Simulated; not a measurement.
# S, PBE: a self-consistent calculation at fixed positions

Program: an electronic-structure code (development build), plane waves with its own PAW datasets. The system is an isolated atom, molecule or cluster in a periodic box.

## Input

Lengths are in Å, energies in eV and positions fractional. Keys for the starting density, mixing and convergence are left out.

```yaml
crystal:
  lattice:
    - [6.889192, 0.0, 0.0]
    - [0.0, 5.691414, 0.0]
    - [0.0, 0.0, 8.947473]
  atoms:
    - { symbol: S, position: [0.883539, 0.519206, 0.669865] }
kpoints:
  mp_grid: { grid: [1, 1, 1], shift: [0.0, 0.0, 0.0] }
magnetization:
  spin_polarized: false
scf:
  occupations: { method: fermi_dirac }
  lower_state_search: "off"
hamiltonian:
  pseudopotentials: { kind: paw }
  xc: pbe
basis:
  ecutwfc: 420
```

## Result

- Free energy: -898.2942 eV per cell, -898.2942 eV per atom (its zero depends on the PAW datasets)
- Energy extrapolated to zero smearing: -898.1034 eV per cell
- Valence electrons: 6
- k-points at the start of the run: 1
- Spin: not polarised

Electrons near each atom are the smooth valence density's integral over a sphere (radii in Å: S 1.32). The spheres may overlap, only waves up to 11 Å⁻¹ are summed, and the values aren't ionic charges.

| Atom | Electrons |
|---|---|
| S 1 | 4.70 |

Long-wave Fourier components of the smooth valence density, as its integral over the cell times exp(-iG·r), in electrons:

| h k l | d, Å | Re | Im |
|---|---|---|---|
| 0 0 1 | 8.947 | -2.61 | 4.73 |
| 1 0 0 | 6.889 | 3.75 | 3.37 |
| 0 1 0 | 5.691 | -4.65 | 0.56 |
| 1 0 1 | 5.459 | -4.30 | 1.50 |
| 1 0 -1 | 5.459 | 1.03 | -4.43 |
| 0 1 1 | 4.802 | 1.58 | -3.92 |
| 0 1 -1 | 4.802 | 2.47 | 3.43 |
| 0 0 2 | 4.474 | -2.13 | -3.37 |
| 1 1 0 | 4.388 | -3.24 | -2.27 |
| 1 -1 0 | 4.388 | -2.60 | -2.98 |
| 1 1 1 | 3.940 | 3.21 | -1.58 |
| 1 1 -1 | 3.940 | -0.38 | 3.56 |
| 1 -1 1 | 3.940 | 3.50 | -0.76 |
| 1 -1 -1 | 3.940 | -1.22 | 3.36 |

This state isn't known to be the ground state.
